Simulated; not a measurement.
# RbO8AuSe2, a composed functional: a self-consistent calculation at fixed positions

Program: an electronic-structure code (development build), plane waves with its own PAW datasets. The cell is strained, with displaced atoms. It was generated, and needn't be a real material.

## Input

Lengths are in Å, energies in eV and positions fractional. Keys for the starting density, mixing and convergence are left out.

```yaml
crystal:
  lattice:
    - [-0.001104, 5.259767, -0.008971]
    - [5.395962, -2.631023, 0.013606]
    - [3.282944, 0.010665, -6.654687]
  atoms:
    - { symbol: Rb, position: [0.495086, 0.996159, 0.501151] }
    - { symbol: O, position: [0.680575, 0.349853, 0.075124] }
    - { symbol: O, position: [0.321014, 0.650618, 0.923368] }
    - { symbol: Au, position: [0.001994, 0.998074, 0.000364] }
    - { symbol: O, position: [0.365457, 0.22617, 0.789349] }
    - { symbol: O, position: [0.133674, 0.765697, 0.213886] }
    - { symbol: O, position: [0.630219, 0.76296, 0.210191] }
    - { symbol: O, position: [0.870895, 0.245841, 0.790919] }
    - { symbol: Se, position: [0.700627, 0.398428, 0.835768] }
    - { symbol: Se, position: [0.30099, 0.607081, 0.156146] }
    - { symbol: O, position: [0.851037, 0.705296, 0.673472] }
    - { symbol: O, position: [0.145339, 0.292327, 0.328359] }
kpoints:
  mp_grid: { grid: [4, 4, 3], shift: [0.0, 0.0, 0.5] }
magnetization:
  spin_polarized: false
scf:
  occupations: { method: fermi_dirac, width: 0.1005 }
  lower_state_search: "off"
hamiltonian:
  pseudopotentials: { kind: paw }
  xc: { exchange: { b88: 0.58, rpbe: 0.42 }, correlation: vwn5 }
basis:
  ecutwfc: 420
```

## Result

- Free energy: -32228.6940 eV per cell, -2685.7245 eV per atom (its zero depends on the PAW datasets)
- Energy extrapolated to zero smearing: -32228.6935 eV per cell
- Valence electrons: 108
- k-points at the start of the run: 26
- Spin: not polarised

Electrons near each atom are the smooth valence density's integral over a sphere (radii in Å: Rb 1.40, O 0.95, Au 1.40, Se 1.40). The spheres may overlap, only waves up to 11 Å⁻¹ are summed, and the values aren't ionic charges.

| Atom | Electrons |
|---|---|
| Rb 1 | 7.47 |
| O 2 | 5.74 |
| O 3 | 5.78 |
| Au 4 | 18.04 |
| O 5 | 5.77 |
| O 6 | 5.77 |
| O 7 | 5.77 |
| O 8 | 5.84 |
| Se 9 | 18.21 |
| Se 10 | 17.95 |
| O 11 | 5.88 |
| O 12 | 5.79 |

Long-wave Fourier components of the smooth valence density, as its integral over the cell times exp(-iG·r), in electrons:

| h k l | d, Å | Re | Im |
|---|---|---|---|
| 0 0 1 | 6.660 | 35.0 | 0.43 |
| 0 1 1 | 5.140 | 15.1 | -0.15 |
| 0 1 0 | 4.843 | -6.46 | 0.66 |
| 1 -1 0 | 4.626 | 1.20 | -0.78 |
| 1 0 0 | 4.619 | 2.77 | -0.43 |
| 1 0 1 | 4.242 | -13.8 | -0.33 |
| 1 -1 -1 | 4.233 | -15.0 | 0.30 |
| 0 1 2 | 3.578 | 45.7 | 0.59 |
| 1 -1 1 | 3.476 | 28.1 | -0.10 |
| 1 0 -1 | 3.465 | 28.6 | -0.34 |
| 0 0 2 | 3.330 | -8.76 | -0.28 |
| 0 1 -1 | 3.288 | -22.8 | 0.94 |
| 1 0 2 | 3.024 | -0.56 | -0.44 |
| 1 -1 -2 | 3.016 | -0.69 | 0.88 |

This state isn't known to be the ground state.
